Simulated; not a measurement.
# HgF4, r2SCAN: a self-consistent calculation at fixed positions

Program: an electronic-structure code (development build), plane waves with its own PAW datasets. The system is an isolated atom, molecule or cluster in a periodic box.

## Input

Lengths are in Å, energies in eV and positions fractional. Keys for the starting density, mixing and convergence are left out.

```yaml
crystal:
  lattice:
    - [10.467005, 0.0, 0.0]
    - [0.0, 10.716547, 0.0]
    - [0.0, 0.0, 10.783577]
  atoms:
    - { symbol: Hg, position: [0.490041252, 0.511123279, 0.499198541] }
    - { symbol: F, position: [0.396851218, 0.454308436, 0.627987295] }
    - { symbol: F, position: [0.579707715, 0.374339573, 0.416028661] }
    - { symbol: F, position: [0.616735854, 0.625660427, 0.550649363] }
    - { symbol: F, position: [0.383264146, 0.595282741, 0.372012705] }
kpoints:
  mp_grid: { grid: [1, 1, 1], shift: [0.0, 0.0, 0.0] }
magnetization:
  spin_polarized: false
scf:
  occupations: { method: gaussian, width: 0.0585 }
  lower_state_search: "off"
hamiltonian:
  pseudopotentials: { kind: paw }
  xc: r2scan
basis:
  ecutwfc: 500
```

## Result

- Free energy: -17055.9713 eV per cell, -3411.1943 eV per atom (its zero depends on the PAW datasets)
- Energy extrapolated to zero smearing: -17055.9313 eV per cell
- Valence electrons: 48
- k-points at the start of the run: 1
- Spin: not polarised

Electrons near each atom are the smooth valence density's integral over a sphere (radii in Å: Hg 1.40, F 0.96). The spheres may overlap, only waves up to 11 Å⁻¹ are summed, and the values aren't ionic charges.

| Atom | Electrons |
|---|---|
| Hg 1 | 19.24 |
| F 2 | 6.72 |
| F 3 | 6.62 |
| F 4 | 6.65 |
| F 5 | 6.61 |

Long-wave Fourier components of the smooth valence density, as its integral over the cell times exp(-iG·r), in electrons:

| h k l | d, Å | Re | Im |
|---|---|---|---|
| 0 0 1 | 10.784 | -41.0 | -1.49 |
| 0 1 0 | 10.716 | -40.8 | 3.27 |
| 1 0 0 | 10.467 | -40.6 | -2.01 |
| 0 1 1 | 7.601 | 35.2 | -2.61 |
| 0 1 -1 | 7.601 | 34.8 | -3.39 |
| 1 0 1 | 7.511 | 34.9 | 1.24 |
| 1 0 -1 | 7.511 | 35.2 | -1.35 |
| 1 1 0 | 7.488 | 35.5 | 1.41 |
| 1 -1 0 | 7.488 | 34.3 | 5.22 |
| 1 1 1 | 6.151 | -30.5 | -4.71 |
| 1 1 -1 | 6.151 | -30.2 | 5.67 |
| 1 -1 1 | 6.151 | -30.6 | 1.26 |
| 1 -1 -1 | 6.151 | -30.0 | -7.65 |
| 0 0 2 | 5.392 | 24.5 | 2.03 |

This state isn't known to be the ground state.
